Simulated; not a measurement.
# C4Dy2, r2SCAN: a self-consistent calculation at fixed positions

Program: an electronic-structure code (development build), plane waves with its own PAW datasets. The cell is a known structure type with other elements put in, at an estimated volume. It was generated, and needn't be a real material.

## Input

Lengths are in Å, energies in eV and positions fractional. Keys for the starting density, mixing and convergence are left out.

```yaml
crystal:
  lattice:
    - [3.448074, 2.186692, 0.0]
    - [3.448074, -2.186692, 0.0]
    - [2.226442, 0.0, -7.183603]
  atoms:
    - { symbol: C, position: [0.443, 0.113, 0.939] }
    - { symbol: C, position: [0.887, 0.557, 0.561] }
    - { symbol: C, position: [0.557, 0.887, 0.061] }
    - { symbol: C, position: [0.113, 0.443, 0.439] }
    - { symbol: Dy, position: [0.1833, 0.8167, 0.75] }
    - { symbol: Dy, position: [0.8167, 0.1833, 0.25] }
kpoints:
  mp_grid: { grid: [5, 5, 3], shift: [0.0, 0.0, 0.0] }
magnetization:
  spin_polarized: false
scf:
  occupations: { method: cold, width: 0.0228 }
  lower_state_search: standard
hamiltonian:
  pseudopotentials: { kind: paw }
  xc: r2scan
basis:
  ecutwfc: 500
```

## Result

- Free energy: -22232.8147 eV per cell, -3705.4691 eV per atom (its zero depends on the PAW datasets)
- Energy extrapolated to zero smearing: -22232.8153 eV per cell
- Valence electrons: 56
- k-points at the start of the run: 24
- Spin: not polarised

Electrons near each atom are the smooth valence density's integral over a sphere (radii in Å: C 1.06, Dy 1.40). The spheres may overlap, only waves up to 11 Å⁻¹ are summed, and the values aren't ionic charges.

| Atom | Electrons |
|---|---|
| C 1 | 4.49 |
| C 2 | 4.49 |
| C 3 | 4.49 |
| C 4 | 4.49 |
| Dy 5 | 17.71 |
| Dy 6 | 17.71 |

Long-wave Fourier components of the smooth valence density, as its integral over the cell times exp(-iG·r), in electrons:

| h k l | d, Å | Re | Im |
|---|---|---|---|
| 0 1 0 | 3.643 | 10.5 | 0.00 |
| 1 0 0 | 3.643 | 10.5 | 0.00 |
| 0 0 2 | 3.592 | -20.3 | 0.00 |
| 0 1 1 | 3.488 | -16.1 | 0.00 |
| 1 0 1 | 3.488 | 16.1 | 0.00 |
| 1 1 0 | 3.293 | 16.9 | 0.00 |
| 0 1 -1 | 3.054 | 30.5 | 0.00 |
| 1 0 -1 | 3.054 | -30.5 | 0.00 |
| 1 1 2 | 2.891 | -33.3 | 0.00 |
| 0 1 2 | 2.797 | -7.08 | 0.00 |
| 1 0 2 | 2.797 | -7.08 | 0.00 |
| 0 1 -2 | 2.371 | -11.5 | 0.00 |
| 1 0 -2 | 2.371 | -11.5 | 0.00 |
| 1 -1 0 | 2.187 | -15.7 | 0.00 |

This state isn't known to be the ground state.
